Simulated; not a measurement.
# Li4H4Rh, a composed functional: a self-consistent calculation at fixed positions

Program: an electronic-structure code (development build), plane waves with its own PAW datasets. The cell is a slab in vacuum. It was generated, and needn't be a real material.

## Input

Lengths are in Å, energies in eV and positions fractional. Keys for the starting density, mixing and convergence are left out.

```yaml
crystal:
  lattice:
    - [4.936163, 0.0, 0.0]
    - [-0.792232, -5.031586, 0.0]
    - [0.0, 0.0, 13.07221]
  atoms:
    - { symbol: Li, position: [0.857342, 0.554827, 0.036344] }
    - { symbol: Li, position: [0.775398, 0.045496, 0.135555] }
    - { symbol: Li, position: [0.301924, 0.313914, 0.08817] }
    - { symbol: Li, position: [0.661538, 0.565166, 0.249724] }
    - { symbol: H, position: [0.465745, 0.137558, 0.207448] }
    - { symbol: H, position: [0.480978, 0.654848, 0.1206] }
    - { symbol: H, position: [0.95094, 0.486708, 0.175084] }
    - { symbol: H, position: [0.645877, 0.202235, 0.005928] }
    - { symbol: Rh, position: [0.194127, 0.798851, 0.188732] }
kpoints:
  mp_grid: { grid: [4, 4, 1], shift: [0.0, 0.0, 0.0] }
magnetization:
  spin_polarized: false
scf:
  occupations: { method: gaussian, width: 0.014 }
  lower_state_search: "off"
hamiltonian:
  pseudopotentials: { kind: paw }
  xc:
    exchange: { pbe: { weight: 1.0, kappa: 0.691, mu: 0.278 } }
    correlation: pbe
basis:
  ecutwfc: 420
```

## Result

- Free energy: -7326.9974 eV per cell, -814.1108 eV per atom (its zero depends on the PAW datasets)
- Energy extrapolated to zero smearing: -7326.9974 eV per cell
- Valence electrons: 33
- k-points at the start of the run: 10
- Spin: not polarised

Electrons near each atom are the smooth valence density's integral over a sphere (radii in Å: Li 1.40, H 0.66, Rh 1.40). The spheres may overlap, only waves up to 11 Å⁻¹ are summed, and the values aren't ionic charges.

| Atom | Electrons |
|---|---|
| Li 1 | 2.59 |
| Li 2 | 2.69 |
| Li 3 | 2.63 |
| Li 4 | 2.58 |
| H 5 | 0.62 |
| H 6 | 0.63 |
| H 7 | 0.66 |
| H 8 | 0.60 |
| Rh 9 | 16.06 |

Long-wave Fourier components of the smooth valence density, as its integral over the cell times exp(-iG·r), in electrons:

| h k l | d, Å | Re | Im |
|---|---|---|---|
| 0 0 1 | 13.072 | 15.8 | -25.1 |
| 0 0 2 | 6.536 | -10.9 | -19.1 |
| 0 1 0 | 5.032 | 0.99 | 11.5 |
| 1 0 0 | 4.876 | 3.13 | -8.78 |
| 0 1 1 | 4.696 | 11.5 | 0.95 |
| 0 1 -1 | 4.696 | -11.7 | 4.90 |
| 1 0 1 | 4.569 | -7.72 | -5.45 |
| 1 0 -1 | 4.569 | 10.8 | 0.13 |
| 0 0 3 | 4.357 | -14.1 | 2.73 |
| 0 1 2 | 3.987 | 4.06 | -12.2 |
| 0 1 -2 | 3.987 | -9.94 | -8.01 |
| 1 0 2 | 3.908 | -8.95 | 5.23 |
| 1 0 -2 | 3.908 | 5.54 | 10.7 |
| 1 -1 0 | 3.810 | -9.03 | -9.20 |

This state isn't known to be the ground state.
